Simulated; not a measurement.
# Cs2S6Tb2Zn2, r2SCAN: a self-consistent calculation at fixed positions

Program: an electronic-structure code (development build), plane waves with its own PAW datasets. The cell is a known structure type with other elements put in, then strained and with its atoms displaced. It was generated, and needn't be a real material.

## Input

Lengths are in Å, energies in eV and positions fractional. Keys for the starting density, mixing and convergence are left out.

```yaml
crystal:
  lattice:
    - [4.107762, 0.019697, 0.059978]
    - [2.016433, -7.778551, -0.063714]
    - [-0.158396, -0.130162, -10.807163]
  atoms:
    - { symbol: Cs, position: [0.752055, 0.513935, 0.750638] }
    - { symbol: Cs, position: [0.24774, 0.479979, 0.250886] }
    - { symbol: S, position: [0.047882, 0.888356, 0.748278] }
    - { symbol: S, position: [0.950549, 0.110314, 0.252068] }
    - { symbol: Tb, position: [0.979695, 0.001304, 0.001101] }
    - { symbol: Tb, position: [0.989963, 0.002266, 0.49539] }
    - { symbol: S, position: [0.372828, 0.237793, 0.938937] }
    - { symbol: S, position: [0.617576, 0.761583, 0.444061] }
    - { symbol: S, position: [0.6248, 0.758076, 0.064816] }
    - { symbol: S, position: [0.375592, 0.229081, 0.554746] }
    - { symbol: Zn, position: [0.440712, 0.087041, 0.747829] }
    - { symbol: Zn, position: [0.551489, 0.91479, 0.25142] }
kpoints:
  mp_grid: { grid: [5, 3, 2], shift: [0.5, 0.5, 0.0] }
magnetization:
  spin_polarized: false
scf:
  occupations: { method: fermi_dirac, width: 0.0499 }
  lower_state_search: standard
hamiltonian:
  pseudopotentials: { kind: paw }
  xc: r2scan
basis:
  ecutwfc: 500
```

## Result

- Free energy: -43380.9421 eV per cell, -3615.0785 eV per atom (its zero depends on the PAW datasets)
- Energy extrapolated to zero smearing: -43380.9421 eV per cell
- Valence electrons: 116
- k-points at the start of the run: 16
- Spin: not polarised

Electrons near each atom are the smooth valence density's integral over a sphere (radii in Å: Cs 1.40, S 1.32, Tb 1.40, Zn 1.40). The spheres may overlap, only waves up to 11 Å⁻¹ are summed, and the values aren't ionic charges.

| Atom | Electrons |
|---|---|
| Cs 1 | 6.68 |
| Cs 2 | 6.68 |
| S 3 | 5.32 |
| S 4 | 5.36 |
| Tb 5 | 16.62 |
| Tb 6 | 16.67 |
| S 7 | 5.33 |
| S 8 | 5.33 |
| S 9 | 5.32 |
| S 10 | 5.36 |
| Zn 11 | 11.22 |
| Zn 12 | 11.23 |

Long-wave Fourier components of the smooth valence density, as its integral over the cell times exp(-iG·r), in electrons:

| h k l | d, Å | Re | Im |
|---|---|---|---|
| 0 0 1 | 10.801 | -0.62 | -0.81 |
| 0 1 0 | 7.787 | 48.9 | -0.67 |
| 0 1 1 | 6.389 | 9.94 | -0.47 |
| 0 1 -1 | 6.246 | -11.3 | 0.63 |
| 0 0 2 | 5.401 | 2.80 | 0.63 |
| 0 1 2 | 4.488 | 17.6 | 0.17 |
| 0 1 -2 | 4.389 | 16.3 | -0.62 |
| 1 0 0 | 3.979 | 5.85 | 2.06 |
| 1 1 0 | 3.962 | 2.94 | 1.60 |
| 0 2 0 | 3.893 | 31.2 | -0.99 |
| 1 0 -1 | 3.776 | -3.42 | 1.17 |
| 1 1 -1 | 3.746 | 1.42 | 1.51 |
| 1 0 1 | 3.693 | 3.98 | 0.77 |
| 1 1 1 | 3.693 | -1.10 | 0.63 |

This state isn't known to be the ground state.
